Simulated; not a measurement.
# BRh3Ho, PBE: a self-consistent calculation at fixed positions

Program: an electronic-structure code (development build), plane waves with its own PAW datasets. The cell is disordered. It was generated, and needn't be a real material.

## Input

Lengths are in Å, energies in eV and positions fractional. Keys for the starting density, mixing and convergence are left out.

```yaml
crystal:
  lattice:
    - [4.359254, -0.549645, -0.086372]
    - [1.062273, 4.045088, 0.288881]
    - [-0.241045, 0.504595, 4.389144]
  atoms:
    - { symbol: B, position: [0.228302, 0.352498, 0.969279] }
    - { symbol: Rh, position: [0.288603, 0.862077, 0.818457] }
    - { symbol: Rh, position: [0.174656, 0.615498, 0.348979] }
    - { symbol: Rh, position: [0.632782, 0.91136, 0.286559] }
    - { symbol: Ho, position: [0.712229, 0.310271, 0.728037] }
kpoints:
  mp_grid: { grid: [4, 5, 4], shift: [0.5, 0.0, 0.0] }
magnetization:
  spin_polarized: false
scf:
  occupations: { method: fermi_dirac }
  lower_state_search: "off"
hamiltonian:
  pseudopotentials: { kind: paw }
  xc: pbe
basis:
  ecutwfc: 420
```

## Result

- Free energy: -30680.9957 eV per cell, -6136.1991 eV per atom (its zero depends on the PAW datasets)
- Energy extrapolated to zero smearing: -30680.6316 eV per cell
- Valence electrons: 75
- k-points at the start of the run: 40
- Spin: not polarised

Electrons near each atom are the smooth valence density's integral over a sphere (radii in Å: B 1.15, Rh 1.40, Ho 1.40). The spheres may overlap, only waves up to 11 Å⁻¹ are summed, and the values aren't ionic charges.

| Atom | Electrons |
|---|---|
| B 1 | 2.78 |
| Rh 2 | 16.55 |
| Rh 3 | 16.47 |
| Rh 4 | 16.37 |
| Ho 5 | 19.23 |

Long-wave Fourier components of the smooth valence density, as its integral over the cell times exp(-iG·r), in electrons:

| h k l | d, Å | Re | Im |
|---|---|---|---|
| 0 0 1 | 4.337 | -5.55 | 4.99 |
| 1 0 0 | 4.330 | -9.77 | -0.98 |
| 0 1 0 | 4.090 | 2.66 | 8.99 |
| 0 1 1 | 3.282 | 23.3 | -2.71 |
| 1 0 -1 | 3.251 | 1.72 | -1.47 |
| 1 1 0 | 3.218 | 11.3 | 3.58 |
| 1 0 1 | 2.907 | -4.96 | -5.97 |
| 1 -1 0 | 2.778 | -29.6 | 2.44 |
| 0 1 -1 | 2.742 | -10.4 | 0.05 |
| 1 1 1 | 2.658 | 19.1 | 15.6 |
| 1 -1 -1 | 2.575 | -18.1 | 4.44 |
| 1 1 -1 | 2.516 | -17.2 | -30.9 |
| 0 0 2 | 2.168 | -23.4 | 13.6 |
| 2 0 0 | 2.165 | -21.3 | -15.0 |

This state isn't known to be the ground state.
